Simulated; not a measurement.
# Zn2V4O8, a composed functional +U: a self-consistent calculation at fixed positions

Program: an electronic-structure code (development build), plane waves with its own PAW datasets. The cell is strained, with displaced atoms. It was generated, and needn't be a real material.

## Input

Lengths are in Å, energies in eV and positions fractional. Keys for the starting density, mixing and convergence are left out.

```yaml
crystal:
  lattice:
    - [-0.129678, 4.191135, 4.237596]
    - [4.25226, 0.017691, 4.090227]
    - [4.289549, 4.081054, -0.019598]
  atoms:
    - { symbol: Zn, position: [0.001481, 0.998139, 0.005438] }
    - { symbol: Zn, position: [0.245231, 0.265268, 0.253483] }
    - { symbol: V, position: [0.613307, 0.62307, 0.632609] }
    - { symbol: V, position: [0.122582, 0.633912, 0.634704] }
    - { symbol: V, position: [0.641021, 0.633446, 0.11194] }
    - { symbol: V, position: [0.62291, 0.118256, 0.62693] }
    - { symbol: O, position: [0.388358, 0.393803, 0.38506] }
    - { symbol: O, position: [0.401622, 0.85607, 0.868538] }
    - { symbol: O, position: [0.380517, 0.390603, 0.846964] }
    - { symbol: O, position: [0.861957, 0.407132, 0.873222] }
    - { symbol: O, position: [0.839451, 0.375799, 0.383815] }
    - { symbol: O, position: [0.854034, 0.874392, 0.867008] }
    - { symbol: O, position: [0.387324, 0.831724, 0.394905] }
    - { symbol: O, position: [0.861599, 0.870002, 0.415968] }
kpoints:
  mp_grid: { grid: [4, 4, 4], shift: [0.0, 0.5, 0.5] }
magnetization:
  spin_polarized: false
scf:
  occupations: { method: fermi_dirac }
  lower_state_search: "off"
hamiltonian:
  pseudopotentials: { kind: paw }
  xc: { exchange: { pbe: 0.14, rpw86: 0.86 }, correlation: lyp }
  hubbard:
    projectors: all-electron-ortho-atomic
    sites: [{ species: V, l: d, u_eff: 2.88 }]
basis:
  ecutwfc: 420
```

## Result

- Free energy: -22999.6937 eV per cell, -1642.8353 eV per atom (its zero depends on the PAW datasets)
- Energy extrapolated to zero smearing: -22999.6572 eV per cell
- Valence electrons: 124
- k-points at the start of the run: 32
- Spin: not polarised

Electrons near each atom are the smooth valence density's integral over a sphere (radii in Å: Zn 1.40, V 1.40, O 0.95). The spheres may overlap, only waves up to 11 Å⁻¹ are summed, and the values aren't ionic charges.

| Atom | Electrons |
|---|---|
| Zn 1 | 11.72 |
| Zn 2 | 11.64 |
| V 3 | 12.84 |
| V 4 | 12.80 |
| V 5 | 12.96 |
| V 6 | 12.94 |
| O 7 | 5.78 |
| O 8 | 5.78 |
| O 9 | 5.81 |
| O 10 | 5.79 |
| O 11 | 5.78 |
| O 12 | 5.84 |
| O 13 | 5.80 |
| O 14 | 5.79 |

Eigenvalues of the Hubbard occupation matrices (for one spin):

- V 3 3d: 0.13 0.17 0.23 0.28 0.89
- V 4 3d: 0.13 0.15 0.20 0.28 0.94
- V 5 3d: 0.14 0.19 0.23 0.28 0.85
- V 6 3d: 0.14 0.17 0.24 0.28 0.87

Long-wave Fourier components of the smooth valence density, as the integral over the cell of the density times exp(-iG·r), in electrons:

| h k l | d, Å | Re | Im |
|---|---|---|---|
| 1 0 0 | 5.009 | -7.77 | 8.27 |
| 0 0 1 | 4.835 | -6.40 | 9.03 |
| 1 1 1 | 4.813 | -8.82 | -7.53 |
| 0 1 0 | 4.781 | -7.96 | 9.10 |
| 0 1 1 | 4.332 | -2.93 | 1.23 |
| 1 1 0 | 4.170 | 0.89 | 0.73 |
| 1 0 1 | 4.125 | 1.33 | -0.55 |
| 1 0 -1 | 3.064 | 17.6 | 2.71 |
| 1 -1 0 | 3.019 | 17.4 | 2.48 |
| 2 1 1 | 2.978 | 17.5 | -3.16 |
| 1 1 2 | 2.957 | 17.3 | -1.46 |
| 1 2 1 | 2.948 | 17.1 | -3.92 |
| 0 1 -1 | 2.889 | 17.4 | 0.23 |
| 1 -1 -1 | 2.644 | 17.2 | 16.7 |

This state isn't known to be the ground state.
